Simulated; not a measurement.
# P4I8, PBE: a self-consistent calculation at fixed positions

Program: an electronic-structure code (development build), plane waves with its own PAW datasets. The cell is a slab in vacuum. It was generated, and needn't be a real material.

## Input

Lengths are in Å, energies in eV and positions fractional. Keys for the starting density, mixing and convergence are left out.

```yaml
crystal:
  lattice:
    - [7.348758, 0.0, 0.0]
    - [1.223076, 4.231512, 0.0]
    - [0.0, 0.0, 28.53128065]
  atoms:
    - { symbol: P, position: [0.030917, 0.729216, 0.40802437] }
    - { symbol: P, position: [0.175449, 0.802651, 0.66246678] }
    - { symbol: P, position: [0.101214, 0.505321, 0.34124743] }
    - { symbol: P, position: [0.203455, 0.563734, 0.59017494] }
    - { symbol: I, position: [0.729258, 0.592969, 0.4408469] }
    - { symbol: I, position: [0.937774, 0.638215, 0.67290448] }
    - { symbol: I, position: [0.329171, 0.613287, 0.32972725] }
    - { symbol: I, position: [0.493421, 0.825267, 0.55465358] }
    - { symbol: I, position: [0.309106, 0.351169, 0.46118474] }
    - { symbol: I, position: [0.440615, 0.408865, 0.70208137] }
    - { symbol: I, position: [0.80942, 0.8156, 0.29791863] }
    - { symbol: I, position: [0.000633, 0.957751, 0.5345952] }
kpoints:
  mp_grid: { grid: [3, 4, 1], shift: [0.0, 0.0, 0.0] }
magnetization:
  spin_polarized: false
scf:
  occupations: { method: fermi_dirac }
  lower_state_search: "off"
hamiltonian:
  pseudopotentials: { kind: paw }
  xc: pbe
efield:
  axis: 3
  dipole_correction: true
basis:
  ecutwfc: 420
```

## Result

- Free energy: -63119.9094 eV per cell, -5259.9924 eV per atom (its zero depends on the PAW datasets)
- Energy extrapolated to zero smearing: -63119.9010 eV per cell
- Valence electrons: 156
- k-points at the start of the run: 7
- Spin: not polarised

Electrons near each atom are the smooth valence density's integral over a sphere (radii in Å: P 1.39, I 1.40). The spheres may overlap, only waves up to 11 Å⁻¹ are summed, and the values aren't ionic charges.

| Atom | Electrons |
|---|---|
| P 1 | 4.38 |
| P 2 | 4.95 |
| P 3 | 5.69 |
| P 4 | 4.23 |
| I 5 | 15.01 |
| I 6 | 15.36 |
| I 7 | 15.62 |
| I 8 | 15.00 |
| I 9 | 15.01 |
| I 10 | 15.09 |
| I 11 | 15.07 |
| I 12 | 15.05 |

Long-wave Fourier components of the smooth valence density, as its integral over the cell times exp(-iG·r), in electrons:

| h k l | d, Å | Re | Im |
|---|---|---|---|
| 0 0 1 | 28.531 | -104 | -0.74 |
| 0 0 2 | 14.266 | 8.94 | 1.95 |
| 0 0 3 | 9.510 | 27.1 | -2.71 |
| 0 0 4 | 7.133 | 11.2 | 1.70 |
| 1 0 0 | 7.060 | 1.01 | -9.44 |
| 1 0 1 | 6.853 | 6.22 | 5.83 |
| 1 0 -1 | 6.853 | -7.95 | 11.3 |
| 1 0 2 | 6.327 | -4.19 | -7.52 |
| 1 0 -2 | 6.327 | 1.51 | -1.25 |
| 0 0 5 | 5.706 | -47.5 | 0.80 |
| 1 0 3 | 5.669 | 2.82 | 5.70 |
| 1 0 -3 | 5.669 | 9.02 | -11.0 |
| 1 0 4 | 5.018 | -10.5 | 4.30 |
| 1 0 -4 | 5.018 | -3.15 | 6.31 |

This state isn't known to be the ground state.
